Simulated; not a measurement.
# As2H6, PBE: a self-consistent calculation at fixed positions

Program: an electronic-structure code (development build), plane waves with its own PAW datasets. The cell is a known structure type with other elements put in, then strained and with its atoms displaced. It was generated, and needn't be a real material.

## Input

Lengths are in Å, energies in eV and positions fractional. Keys for the starting density, mixing and convergence are left out.

```yaml
crystal:
  lattice:
    - [2.406067, 4.176259, 0.162376]
    - [-2.361334, 4.150433, 0.155977]
    - [-0.009252, -2.613026, 4.084448]
  atoms:
    - { symbol: As, position: [0.018995, 0.06285, 0.020925] }
    - { symbol: As, position: [0.498872, 0.516028, 0.525073] }
    - { symbol: H, position: [0.871692, 0.638663, 0.760217] }
    - { symbol: H, position: [0.29278, 0.863046, 0.744445] }
    - { symbol: H, position: [0.648688, 0.210805, 0.697488] }
    - { symbol: H, position: [0.140932, 0.38512, 0.254316] }
    - { symbol: H, position: [0.783922, 0.084511, 0.246964] }
    - { symbol: H, position: [0.409863, 0.720927, 0.224484] }
kpoints:
  mp_grid: { grid: [5, 5, 4], shift: [0.0, 0.5, 0.0] }
magnetization:
  spin_polarized: false
scf:
  occupations: { method: fermi_dirac }
  lower_state_search: "off"
hamiltonian:
  pseudopotentials: { kind: paw }
  xc: pbe
basis:
  ecutwfc: 420
```

## Result

- Free energy: -9803.3800 eV per cell, -1225.4225 eV per atom (its zero depends on the PAW datasets)
- Energy extrapolated to zero smearing: -9803.3665 eV per cell
- Valence electrons: 36
- k-points at the start of the run: 51
- Spin: not polarised

Electrons near each atom are the smooth valence density's integral over a sphere (radii in Å: As 1.40, H 0.66). The spheres may overlap, only waves up to 11 Å⁻¹ are summed, and the values aren't ionic charges.

| Atom | Electrons |
|---|---|
| As 1 | 14.08 |
| As 2 | 14.23 |
| H 3 | 0.58 |
| H 4 | 0.70 |
| H 5 | 0.67 |
| H 6 | 0.67 |
| H 7 | 0.60 |
| H 8 | 0.60 |

Long-wave Fourier components of the smooth valence density, as its integral over the cell times exp(-iG·r), in electrons:

| h k l | d, Å | Re | Im |
|---|---|---|---|
| 0 0 1 | 4.181 | -0.07 | 0.25 |
| 1 0 0 | 3.992 | -0.20 | -1.26 |
| 0 1 0 | 3.954 | -0.70 | -2.95 |
| 1 1 -1 | 3.856 | -1.08 | -5.03 |
| 1 1 0 | 3.593 | 21.2 | -6.37 |
| 1 0 -1 | 3.401 | 22.1 | 1.80 |
| 0 1 -1 | 3.385 | 21.6 | -2.02 |
| 1 0 1 | 2.553 | 17.0 | -3.76 |
| 0 1 1 | 2.539 | 15.7 | -6.23 |
| 1 1 -2 | 2.415 | 16.2 | 0.19 |
| 2 1 -1 | 2.406 | 14.4 | -3.18 |
| 1 -1 0 | 2.384 | 15.2 | 3.77 |
| 1 2 -1 | 2.384 | 12.8 | -6.15 |
| 1 1 1 | 2.224 | -1.30 | -2.99 |

This state isn't known to be the ground state.
